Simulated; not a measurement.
# Rb3F6Y, r2SCAN: a self-consistent calculation at fixed positions

Program: an electronic-structure code (development build), plane waves with its own PAW datasets. The cell is a known structure type with other elements put in, then strained and with its atoms displaced. It was generated, and needn't be a real material.

## Input

Lengths are in Å, energies in eV and positions fractional. Keys for the starting density, mixing and convergence are left out.

```yaml
crystal:
  lattice:
    - [0.067756, 4.955554, 5.001822]
    - [4.905236, 0.129709, 4.939869]
    - [4.860501, 4.848866, 0.174444]
  atoms:
    - { symbol: Rb, position: [0.23251, 0.27581, 0.22237] }
    - { symbol: Rb, position: [0.758187, 0.753576, 0.716315] }
    - { symbol: F, position: [0.764734, 0.229361, 0.212247] }
    - { symbol: F, position: [0.217626, 0.783917, 0.215494] }
    - { symbol: F, position: [0.224699, 0.799582, 0.755954] }
    - { symbol: F, position: [0.778605, 0.204598, 0.771594] }
    - { symbol: F, position: [0.247501, 0.229175, 0.75673] }
    - { symbol: F, position: [0.80098, 0.800484, 0.199319] }
    - { symbol: "Y", position: [0.016056, 0.988316, 0.989492] }
    - { symbol: Rb, position: [0.512608, 0.466501, 0.528864] }
kpoints:
  mp_grid: { grid: [3, 3, 4], shift: [0.5, 0.5, 0.5] }
magnetization:
  spin_polarized: false
scf:
  occupations: { method: methfessel_paxton, width: 0.0359 }
  lower_state_search: "off"
hamiltonian:
  pseudopotentials: { kind: paw }
  xc: r2scan
basis:
  ecutwfc: 500
```

## Result

- Free energy: -18569.1614 eV per cell, -1856.9161 eV per atom (its zero depends on the PAW datasets)
- Energy extrapolated to zero smearing: -18569.1614 eV per cell
- Valence electrons: 80
- k-points at the start of the run: 18
- Spin: not polarised

Electrons near each atom are the smooth valence density's integral over a sphere (radii in Å: Rb 1.40, F 0.96, Y 1.40). The spheres may overlap, only waves up to 11 Å⁻¹ are summed, and the values aren't ionic charges.

| Atom | Electrons |
|---|---|
| Rb 1 | 7.42 |
| Rb 2 | 7.42 |
| F 3 | 6.72 |
| F 4 | 6.75 |
| F 5 | 6.76 |
| F 6 | 6.74 |
| F 7 | 6.72 |
| F 8 | 6.78 |
| Y 9 | 9.30 |
| Rb 10 | 7.53 |

Long-wave Fourier components of the smooth valence density, as its integral over the cell times exp(-iG·r), in electrons:

| h k l | d, Å | Re | Im |
|---|---|---|---|
| 1 1 1 | 5.750 | 9.03 | 0.58 |
| 1 0 0 | 5.645 | 8.92 | -0.49 |
| 0 1 0 | 5.549 | 9.79 | -1.25 |
| 0 0 1 | 5.482 | 7.75 | 2.33 |
| 1 1 0 | 4.878 | 15.9 | 4.26 |
| 0 1 1 | 4.848 | 15.5 | 1.47 |
| 1 0 1 | 4.833 | 15.6 | -3.75 |
| 2 1 1 | 3.520 | 10.7 | 3.16 |
| 1 2 1 | 3.479 | 11.2 | 5.99 |
| 1 1 2 | 3.429 | 9.56 | -0.11 |
| 1 -1 0 | 3.416 | 10.1 | -3.09 |
| 1 0 -1 | 3.400 | 9.93 | 1.55 |
| 0 1 -1 | 3.353 | 9.69 | -0.54 |
| 2 2 1 | 2.998 | -0.59 | 2.00 |

This state isn't known to be the ground state.
